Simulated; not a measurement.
# CaF6PdCu, r2SCAN +U: a self-consistent calculation at fixed positions

Program: an electronic-structure code (development build), plane waves with its own PAW datasets. The cell is a crystal's, with a point defect. It was generated, and needn't be a real material.

## Input

Lengths are in Å, energies in eV and positions fractional. Keys for the starting density, mixing and convergence are left out.

```yaml
crystal:
  lattice:
    - [2.835159, 4.742761, 0.001326]
    - [-2.819966, 4.73399, 0.012782]
    - [-2.835766, 1.582702, 5.195664]
  atoms:
    - { symbol: Ca, position: [0.501349, 0.006076, 0.495221] }
    - { symbol: F, position: [0.248866, 0.839008, 0.788967] }
    - { symbol: F, position: [0.89605, 0.479586, 0.790771] }
    - { symbol: F, position: [0.630353, 0.115305, 0.792797] }
    - { symbol: F, position: [0.746339, 0.168286, 0.211544] }
    - { symbol: F, position: [0.070433, 0.550602, 0.206343] }
    - { symbol: F, position: [0.358857, 0.896235, 0.201159] }
    - { symbol: Pd, position: [0.033442, 0.970653, 0.019743] }
    - { symbol: Cu, position: [0.736883, 0.507554, 0.186654] }
kpoints:
  mp_grid: { grid: [4, 5, 4], shift: [0.5, 0.0, 0.5] }
magnetization:
  spin_polarized: true
scf:
  occupations: { method: fermi_dirac }
hamiltonian:
  pseudopotentials: { kind: paw }
  xc: r2scan
  hubbard:
    projectors: all-electron-ortho-atomic
    sites: [{ species: Cu, l: d, u_eff: 3.23 }]
basis:
  ecutwfc: 500
```

## Result

- Free energy: -20298.4957 eV per cell, -2255.3884 eV per atom (its zero depends on the PAW datasets)
- Energy extrapolated to zero smearing: -20298.4554 eV per cell
- Valence electrons: 89
- k-points at the start of the run: 40
- Spin: collinear
- Total spin moment of the cell: about 1.0 μB

Electrons near each atom are the smooth valence density's integral over a sphere (radii in Å: Ca 1.40, F 0.96, Pd 1.40, Cu 1.40). The spheres may overlap, only waves up to 11 Å⁻¹ are summed, and the values aren't ionic charges. The spin moments are the program's own, from other spheres that don't overlap.

| Atom | Electrons | Spin moment, μB |
|---|---|---|
| Ca 1 | 8.35 | 0.01 |
| F 2 | 6.70 | 0.12 |
| F 3 | 6.68 | 0.05 |
| F 4 | 6.66 | 0.01 |
| F 5 | 6.79 | 0.03 |
| F 6 | 6.76 | 0.03 |
| F 7 | 6.78 | 0.01 |
| Pd 8 | 17.42 | 0.75 |
| Cu 9 | 18.70 | -0.19 |

Eigenvalues of the Hubbard occupation matrices (spin up; spin down):

- Cu 9 3d: 0.79 0.98 0.99 1.00 1.00; 0.97 0.99 0.99 1.00 1.00

Long-wave Fourier components of the smooth valence density, as its integral over the cell times exp(-iG·r), in electrons:

| h k l | d, Å | Re | Im |
|---|---|---|---|
| 0 0 1 | 5.188 | 24.2 | -17.4 |
| 1 0 0 | 4.639 | 7.83 | 14.5 |
| 0 1 1 | 4.636 | 2.31 | 16.6 |
| 1 1 0 | 4.529 | 9.09 | -16.7 |
| 1 0 -1 | 4.128 | 8.69 | 4.33 |
| 0 1 0 | 4.106 | 8.00 | 3.63 |
| 1 1 1 | 4.052 | 8.46 | -9.09 |
| 0 1 2 | 3.042 | 25.6 | 8.75 |
| 1 0 1 | 3.035 | 27.1 | 2.30 |
| 1 1 -1 | 3.002 | 28.2 | -4.63 |
| 1 -1 -1 | 2.828 | 15.0 | -8.16 |
| 2 1 0 | 2.761 | 13.8 | -1.73 |
| 1 2 1 | 2.754 | 13.4 | 6.11 |
| 1 0 -2 | 2.624 | -3.45 | -10.1 |

This state isn't known to be the ground state.
